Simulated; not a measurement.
# BiC, a composed functional: a self-consistent calculation at fixed positions

Program: an electronic-structure code (development build), plane waves with its own PAW datasets. The cell is a known structure type with other elements put in, at an estimated volume. It was generated, and needn't be a real material.

## Input

Lengths are in Å, energies in eV and positions fractional. Keys for the starting density, mixing and convergence are left out.

```yaml
crystal:
  lattice:
    - [4.022517, 0.0, 0.0]
    - [0.0, 4.022517, 0.0]
    - [0.0, 0.0, 4.022517]
  atoms:
    - { symbol: Bi, position: [0.0, 0.0, 0.0] }
    - { symbol: C, position: [0.5, 0.5, 0.5] }
kpoints:
  mp_grid: { grid: [5, 5, 5], shift: [0.5, 0.5, 0.5] }
magnetization:
  spin_polarized: false
scf:
  occupations: { method: fermi_dirac }
  lower_state_search: "off"
hamiltonian:
  pseudopotentials: { kind: paw }
  xc: { exchange: { rpw86: 0.23, pbe: 0.77 }, correlation: lda }
basis:
  ecutwfc: 420
```

## Result

- Free energy: -12765.3959 eV per cell, -6382.6980 eV per atom (its zero depends on the PAW datasets)
- Energy extrapolated to zero smearing: -12765.3486 eV per cell
- Valence electrons: 19
- k-points at the start of the run: 10
- Spin: not polarised

Electrons near each atom are the smooth valence density's integral over a sphere (radii in Å: Bi 1.40, C 1.06). The spheres may overlap, only waves up to 11 Å⁻¹ are summed, and the values aren't ionic charges.

| Atom | Electrons |
|---|---|
| Bi 1 | 12.52 |
| C 2 | 2.98 |

Long-wave Fourier components of the smooth valence density, as its integral over the cell times exp(-iG·r), in electrons:

| h k l | d, Å | Re | Im |
|---|---|---|---|
| 0 0 1 | 4.022 | 7.14 | 0.00 |
| 0 1 0 | 4.022 | 7.14 | 0.00 |
| 1 0 0 | 4.022 | 7.14 | 0.00 |
| 0 1 1 | 2.844 | 9.41 | 0.00 |
| 0 1 -1 | 2.844 | 9.41 | 0.00 |
| 1 0 1 | 2.844 | 9.41 | 0.00 |
| 1 0 -1 | 2.844 | 9.41 | 0.00 |
| 1 1 0 | 2.844 | 9.41 | 0.00 |
| 1 -1 0 | 2.844 | 9.41 | 0.00 |
| 1 1 1 | 2.322 | 4.27 | 0.00 |
| 1 1 -1 | 2.322 | 4.27 | 0.00 |
| 1 -1 1 | 2.322 | 4.27 | 0.00 |
| 1 -1 -1 | 2.322 | 4.27 | 0.00 |
| 0 0 2 | 2.011 | 5.52 | 0.00 |

This state isn't known to be the ground state.
